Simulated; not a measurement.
# As, a composed functional: a self-consistent calculation at fixed positions

Program: an electronic-structure code (development build), plane waves with its own PAW datasets. The system is an isolated atom, molecule or cluster in a periodic box.

## Input

Lengths are in Å, energies in eV and positions fractional. Keys for the starting density, mixing and convergence are left out.

```yaml
crystal:
  lattice:
    - [11.147249, 0.0, 0.0]
    - [0.0, 10.198902, 0.0]
    - [0.0, 0.0, 10.869808]
  atoms:
    - { symbol: As, position: [0.589241, 0.360766, 0.213247] }
kpoints:
  mp_grid: { grid: [1, 1, 1], shift: [0.0, 0.0, 0.0] }
magnetization:
  spin_polarized: false
scf:
  occupations: { method: fermi_dirac }
  lower_state_search: "off"
hamiltonian:
  pseudopotentials: { kind: paw }
  xc: { exchange: { slater: 0.89, rpbe: 0.11 }, correlation: pbe }
basis:
  ecutwfc: 420
```

## Result

- Free energy: -4744.8752 eV per cell, -4744.8752 eV per atom (its zero depends on the PAW datasets)
- Energy extrapolated to zero smearing: -4744.6672 eV per cell
- Valence electrons: 15
- k-points at the start of the run: 1
- Spin: not polarised

Electrons near each atom are the smooth valence density's integral over a sphere (radii in Å: As 1.40). The spheres may overlap, only waves up to 11 Å⁻¹ are summed, and the values aren't ionic charges.

| Atom | Electrons |
|---|---|
| As 1 | 13.44 |

Long-wave Fourier components of the smooth valence density, as its integral over the cell times exp(-iG·r), in electrons:

| h k l | d, Å | Re | Im |
|---|---|---|---|
| 1 0 0 | 11.147 | -12.2 | 7.68 |
| 0 0 1 | 10.870 | 3.30 | -14.0 |
| 0 1 0 | 10.199 | -9.19 | -11.0 |
| 1 0 1 | 7.782 | 4.50 | 13.1 |
| 1 0 -1 | 7.782 | -9.89 | -9.76 |
| 1 1 0 | 7.525 | 13.2 | 4.27 |
| 1 -1 0 | 7.525 | 1.86 | -13.7 |
| 0 1 1 | 7.438 | -12.3 | 6.19 |
| 0 1 -1 | 7.438 | 8.28 | -11.0 |
| 1 1 1 | 6.187 | 6.92 | -11.4 |
| 1 1 -1 | 6.187 | -1.11 | 13.3 |
| 1 -1 1 | 6.187 | -12.5 | -4.77 |
| 1 -1 -1 | 6.187 | 13.3 | -1.27 |
| 2 0 0 | 5.574 | 5.65 | -11.7 |

This state isn't known to be the ground state.
